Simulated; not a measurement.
# La2Ni10, PBE: a self-consistent calculation at fixed positions

Program: an electronic-structure code (development build), plane waves with its own PAW datasets. The cell is strained, with displaced atoms. It was generated, and needn't be a real material.

## Input

Lengths are in Å, energies in eV and positions fractional. Keys for the starting density, mixing and convergence are left out.

```yaml
crystal:
  lattice:
    - [2.719923, 4.435564, -0.349575]
    - [-2.567205, 4.026296, 3.766516]
    - [2.428743, -4.588547, 4.291603]
  atoms:
    - { symbol: La, position: [0.010904, 0.995999, 7.1e-05] }
    - { symbol: La, position: [0.996188, 0.497827, 0.489992] }
    - { symbol: Ni, position: [0.345633, 0.655846, 0.336675] }
    - { symbol: Ni, position: [0.333712, 0.168007, 0.836566] }
    - { symbol: Ni, position: [0.673286, 0.828727, 0.172649] }
    - { symbol: Ni, position: [0.662165, 0.335287, 0.659855] }
    - { symbol: Ni, position: [0.510054, 0.503923, 0.00046] }
    - { symbol: Ni, position: [0.500655, 0.991781, 0.492071] }
    - { symbol: Ni, position: [0.499455, 0.251939, 0.253509] }
    - { symbol: Ni, position: [0.498029, 0.754572, 0.748831] }
    - { symbol: Ni, position: [0.993943, 0.509725, 0.004978] }
    - { symbol: Ni, position: [0.994859, 0.996103, 0.506862] }
kpoints:
  mp_grid: { grid: [4, 3, 3], shift: [0.5, 0.0, 0.0] }
magnetization:
  spin_polarized: false
scf:
  occupations: { method: fermi_dirac }
  lower_state_search: "off"
hamiltonian:
  pseudopotentials: { kind: paw }
  xc: pbe
basis:
  ecutwfc: 420
```

## Result

- Free energy: -70899.8993 eV per cell, -5908.3249 eV per atom (its zero depends on the PAW datasets)
- Energy extrapolated to zero smearing: -70899.6305 eV per cell
- Valence electrons: 202
- k-points at the start of the run: 18
- Spin: not polarised

Electrons near each atom are the smooth valence density's integral over a sphere (radii in Å: La 1.40, Ni 1.38). The spheres may overlap, only waves up to 11 Å⁻¹ are summed, and the values aren't ionic charges.

| Atom | Electrons |
|---|---|
| La 1 | 8.27 |
| La 2 | 8.28 |
| Ni 3 | 17.78 |
| Ni 4 | 17.68 |
| Ni 5 | 17.79 |
| Ni 6 | 17.71 |
| Ni 7 | 17.76 |
| Ni 8 | 17.75 |
| Ni 9 | 17.74 |
| Ni 10 | 17.72 |
| Ni 11 | 17.68 |
| Ni 12 | 17.67 |

Long-wave Fourier components of the smooth valence density, as its integral over the cell times exp(-iG·r), in electrons:

| h k l | d, Å | Re | Im |
|---|---|---|---|
| 0 0 1 | 6.043 | -1.62 | -1.87 |
| 0 1 0 | 5.775 | -1.40 | 2.45 |
| 1 0 -1 | 4.634 | 0.29 | -1.55 |
| 1 0 0 | 4.561 | -50.5 | 2.38 |
| 0 1 -1 | 4.378 | -48.2 | -1.73 |
| 1 1 -1 | 4.336 | -49.7 | -3.48 |
| 1 1 0 | 4.087 | -0.19 | -0.88 |
| 0 1 1 | 3.998 | -18.2 | 2.64 |
| 1 -1 0 | 3.224 | 2.96 | -1.41 |
| 1 0 -2 | 3.165 | 8.37 | 5.35 |
| 1 -1 -1 | 3.164 | 8.11 | -3.12 |
| 1 1 -2 | 3.143 | 2.41 | 2.12 |
| 1 0 1 | 3.096 | 3.28 | 0.55 |
| 0 0 2 | 3.022 | 9.12 | 0.71 |

This state isn't known to be the ground state.
